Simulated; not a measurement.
# F4Sn, a composed functional: a self-consistent calculation at fixed positions

Program: an electronic-structure code (development build), plane waves with its own PAW datasets. The cell is a known structure type with other elements put in, at an estimated volume, with no exact symmetry. It was generated, and needn't be a real material.

## Input

Lengths are in Å, energies in eV and positions fractional. Keys for the starting density, mixing and convergence are left out.

```yaml
crystal:
  lattice:
    - [-2.95592539, 2.8852405, 2.97201736]
    - [2.87961522, -2.88141222, 2.89187991]
    - [2.98843768, 2.91392551, -2.96818908]
  atoms:
    - { symbol: F, position: [0.339789, 0.331685, 0.353276] }
    - { symbol: F, position: [0.645135, 0.007701, 0.984644] }
    - { symbol: F, position: [0.97745, 0.992864, 0.630885] }
    - { symbol: F, position: [0.009968, 0.644907, 0.996098] }
    - { symbol: Sn, position: [0.995353, 0.996549, 0.985206] }
kpoints:
  mp_grid: { grid: [4, 5, 4], shift: [0.0, 0.5, 0.0] }
magnetization:
  spin_polarized: false
scf:
  occupations: { method: fermi_dirac }
  lower_state_search: "off"
hamiltonian:
  pseudopotentials: { kind: paw }
  xc: { exchange: r2scan, correlation: pbesol }
basis:
  ecutwfc: 500
```

## Result

- Free energy: -9292.7137 eV per cell, -1858.5427 eV per atom (its zero depends on the PAW datasets)
- Energy extrapolated to zero smearing: -9292.7137 eV per cell
- Valence electrons: 42
- k-points at the start of the run: 42
- Spin: not polarised

Electrons near each atom are the smooth valence density's integral over a sphere (radii in Å: F 0.96, Sn 1.40). The spheres may overlap, only waves up to 11 Å⁻¹ are summed, and the values aren't ionic charges.

| Atom | Electrons |
|---|---|
| F 1 | 6.85 |
| F 2 | 6.82 |
| F 3 | 6.83 |
| F 4 | 6.82 |
| Sn 5 | 13.90 |

Long-wave Fourier components of the smooth valence density, as its integral over the cell times exp(-iG·r), in electrons:

| h k l | d, Å | Re | Im |
|---|---|---|---|
| 1 0 -1 | 4.202 | 15.4 | -0.47 |
| 0 0 1 | 4.147 | 14.2 | 1.26 |
| 1 0 0 | 4.126 | 15.0 | 0.44 |
| 0 1 -1 | 4.120 | 14.3 | -0.48 |
| 1 -1 0 | 4.101 | 13.9 | 0.43 |
| 0 1 0 | 4.094 | 15.3 | -0.32 |
| 1 -1 -1 | 2.933 | -5.28 | -0.03 |
| 1 1 -1 | 2.931 | -2.83 | -0.57 |
| 1 -1 1 | 2.899 | -7.10 | -0.15 |
| 1 0 -2 | 2.420 | 5.00 | 11.1 |
| 1 1 -2 | 2.413 | 5.65 | 13.3 |
| 2 0 -1 | 2.407 | 5.42 | -14.1 |
| 2 -1 -1 | 2.402 | 4.22 | -12.4 |
| 0 1 -2 | 2.394 | 4.51 | 9.93 |

This state isn't known to be the ground state.
